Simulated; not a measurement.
# Pb, a composed functional: a self-consistent calculation at fixed positions

Program: an electronic-structure code (development build), plane waves with its own PAW datasets. The cell is a known structure type with other elements put in, at an estimated volume. It was generated, and needn't be a real material.

## Input

Lengths are in Å, energies in eV and positions fractional. Keys for the starting density, mixing and convergence are left out.

```yaml
crystal:
  lattice:
    - [0.0, 2.406287, 2.406287]
    - [2.406287, 0.0, 2.406287]
    - [2.406287, 2.406287, 0.0]
  atoms:
    - { symbol: Pb, position: [0.0, 0.0, 0.0] }
kpoints:
  mp_grid: { grid: [4, 4, 4], shift: [0, 0, 0] }
magnetization:
  spin_polarized: false
scf:
  occupations: { method: fermi_dirac }
hamiltonian:
  pseudopotentials: { kind: paw }
  xc:
    exchange: pbe
    correlation: pbe
    exx: { coeff: 0.204, omega: 0.163 }
basis:
  ecutwfc: 420
```

## Result

The hybrid ran on the mesh above. Its free energy and density were then corrected to a 6×6×6 mesh, by adding the change that a PBE run showed between the two meshes.

- Free energy: -11909.1999 eV per cell, -11909.1999 eV per atom (its zero depends on the PAW datasets)
- Valence electrons: 14
- k-points at the start of the run: 8
- Spin: not polarised

Electrons near each atom are the smooth valence density's integral over a sphere (radii in Å: Pb 1.40). The spheres may overlap, only waves up to 11 Å⁻¹ are summed, and the values aren't ionic charges.

| Atom | Electrons |
|---|---|
| Pb 1 | 12.01 |

Long-wave Fourier components of the smooth valence density, as its integral over the cell times exp(-iG·r), in electrons:

| h k l | d, Å | Re | Im |
|---|---|---|---|
| 1 1 1 | 2.779 | 6.86 | 0.00 |
| 0 0 1 | 2.779 | 6.86 | 0.00 |
| 0 1 0 | 2.779 | 6.86 | 0.00 |
| 1 0 0 | 2.779 | 6.86 | 0.00 |
| 0 1 1 | 2.406 | 5.70 | 0.00 |
| 1 0 1 | 2.406 | 5.70 | 0.00 |
| 1 1 0 | 2.406 | 5.70 | 0.00 |
| 0 1 -1 | 1.702 | 3.11 | 0.00 |
| 1 0 -1 | 1.702 | 3.11 | 0.00 |
| 1 1 2 | 1.702 | 3.11 | 0.00 |
| 1 2 1 | 1.702 | 3.11 | 0.00 |
| 1 -1 0 | 1.702 | 3.11 | 0.00 |
| 2 1 1 | 1.702 | 3.11 | 0.00 |
| 0 1 2 | 1.451 | 2.06 | 0.00 |

This state isn't known to be the ground state.
